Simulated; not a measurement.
# Hg2La2K2Se6, a composed functional: a self-consistent calculation at fixed positions

Program: an electronic-structure code (development build), plane waves with its own PAW datasets. The cell is a known structure type with other elements put in, then strained and with its atoms displaced. It was generated, and needn't be a real material.

## Input

Lengths are in Å, energies in eV and positions fractional. Keys for the starting density, mixing and convergence are left out.

```yaml
crystal:
  lattice:
    - [4.433143, -0.001982, 0.003935]
    - [2.220113, -7.92154, 0.013512]
    - [-0.010201, 0.016743, -11.437136]
  atoms:
    - { symbol: Hg, position: [0.450405, 0.09294, 0.74364] }
    - { symbol: Hg, position: [0.560319, 0.906377, 0.257638] }
    - { symbol: La, position: [0.01019, 0.998579, 0.999211] }
    - { symbol: La, position: [0.001933, 0.008462, 0.49112] }
    - { symbol: K, position: [0.745702, 0.509982, 0.74507] }
    - { symbol: K, position: [0.258156, 0.487535, 0.249386] }
    - { symbol: Se, position: [0.361764, 0.24544, 0.94949] }
    - { symbol: Se, position: [0.620178, 0.744504, 0.449473] }
    - { symbol: Se, position: [0.633609, 0.746955, 0.046999] }
    - { symbol: Se, position: [0.357027, 0.251244, 0.553419] }
    - { symbol: Se, position: [0.062707, 0.879418, 0.749818] }
    - { symbol: Se, position: [0.920576, 0.123462, 0.249888] }
kpoints:
  mp_grid: { grid: [4, 3, 2], shift: [0.0, 0.5, 0.0] }
magnetization:
  spin_polarized: false
scf:
  occupations: { method: fermi_dirac }
  lower_state_search: "off"
hamiltonian:
  pseudopotentials: { kind: paw }
  xc: { exchange: r2scan, correlation: pbe }
basis:
  ecutwfc: 500
```

## Result

- Free energy: -76148.8755 eV per cell, -6345.7396 eV per atom (its zero depends on the PAW datasets)
- Energy extrapolated to zero smearing: -76148.8755 eV per cell
- Valence electrons: 176
- k-points at the start of the run: 14
- Spin: not polarised

Electrons near each atom are the smooth valence density's integral over a sphere (radii in Å: Hg 1.40, La 1.40, K 1.40, Se 1.40). The spheres may overlap, only waves up to 11 Å⁻¹ are summed, and the values aren't ionic charges.

| Atom | Electrons |
|---|---|
| Hg 1 | 18.60 |
| Hg 2 | 18.58 |
| La 3 | 8.12 |
| La 4 | 8.13 |
| K 5 | 7.79 |
| K 6 | 7.79 |
| Se 7 | 15.09 |
| Se 8 | 15.10 |
| Se 9 | 15.06 |
| Se 10 | 15.15 |
| Se 11 | 15.10 |
| Se 12 | 15.13 |

Long-wave Fourier components of the smooth valence density, as its integral over the cell times exp(-iG·r), in electrons:

| h k l | d, Å | Re | Im |
|---|---|---|---|
| 0 0 1 | 11.437 | -1.67 | 0.11 |
| 0 1 0 | 7.920 | 54.4 | -0.64 |
| 0 1 -1 | 6.520 | -16.9 | 0.27 |
| 0 1 1 | 6.503 | 16.2 | 0.58 |
| 0 0 2 | 5.718 | -15.5 | 0.79 |
| 0 1 -2 | 4.643 | -17.6 | -1.07 |
| 0 1 2 | 4.630 | -22.2 | 2.19 |
| 1 1 0 | 4.270 | -32.0 | -1.08 |
| 1 0 0 | 4.268 | -28.7 | 0.20 |
| 1 1 -1 | 4.004 | 13.9 | 2.55 |
| 1 0 -1 | 4.000 | -19.2 | 0.06 |
| 1 0 1 | 3.998 | 22.3 | 0.67 |
| 1 1 1 | 3.997 | -13.4 | -0.50 |
| 0 2 0 | 3.960 | -14.6 | -2.18 |

This state isn't known to be the ground state.
